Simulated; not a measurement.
# PbTiO3, PBE: a self-consistent calculation at fixed positions

Program: an electronic-structure code (development build), plane waves with its own PAW datasets. The cell matches entry 2107522 of the Crystallography Open Database, at 0.969 times its volume per atom.

## Input

Lengths are in Å, energies in eV and positions fractional. Keys for the starting density, mixing and convergence are left out.

```yaml
crystal:
  lattice:
    - [3.86317707, 0.0, 0.0]
    - [0.0, 3.86317707, 0.0]
    - [0.0, 0.0, 4.09708713]
  atoms:
    - { symbol: Pb, position: [0.0, 0.0, 0.0] }
    - { symbol: Ti, position: [0.5, 0.5, 0.5368] }
    - { symbol: O, position: [0.5, 0.5, 0.11] }
    - { symbol: O, position: [0.5, 0.0, 0.609] }
    - { symbol: O, position: [0.0, 0.5, 0.609] }
kpoints:
  mp_grid: { grid: [5, 5, 5], shift: [0.0, 0.0, 0.0] }
magnetization:
  spin_polarized: false
scf:
  occupations: { method: fermi_dirac, width: 0.0484 }
  lower_state_search: "off"
hamiltonian:
  pseudopotentials: { kind: paw }
  xc: pbe
basis:
  ecutwfc: 420
```

## Result

- Free energy: -16112.3504 eV per cell, -3222.4701 eV per atom (its zero depends on the PAW datasets)
- Energy extrapolated to zero smearing: -16112.3504 eV per cell
- Valence electrons: 44
- k-points at the start of the run: 18
- Spin: not polarised

Electrons near each atom are the smooth valence density's integral over a sphere (radii in Å: Pb 1.40, Ti 1.40, O 0.95). The spheres may overlap, only waves up to 11 Å⁻¹ are summed, and the values aren't ionic charges.

| Atom | Electrons |
|---|---|
| Pb 1 | 11.86 |
| Ti 2 | 12.25 |
| O 3 | 5.72 |
| O 4 | 5.73 |
| O 5 | 5.73 |

Long-wave Fourier components of the smooth valence density, as its integral over the cell times exp(-iG·r), in electrons:

| h k l | d, Å | Re | Im |
|---|---|---|---|
| 0 0 1 | 4.097 | -3.00 | 5.21 |
| 0 1 0 | 3.863 | -4.34 | 0.00 |
| 1 0 0 | 3.863 | -4.34 | 0.00 |
| 0 1 1 | 2.811 | 10.3 | 1.17 |
| 0 1 -1 | 2.811 | 10.3 | -1.17 |
| 1 0 1 | 2.811 | 10.3 | 1.17 |
| 1 0 -1 | 2.811 | 10.3 | -1.17 |
| 1 1 0 | 2.732 | 9.15 | 0.00 |
| 1 -1 0 | 2.732 | 9.15 | 0.00 |
| 1 1 1 | 2.273 | 8.13 | -5.57 |
| 1 1 -1 | 2.273 | 8.13 | 5.57 |
| 1 -1 1 | 2.273 | 8.13 | -5.57 |
| 1 -1 -1 | 2.273 | 8.13 | 5.57 |
| 0 0 2 | 2.049 | 10.7 | -11.5 |

This state isn't known to be the ground state.
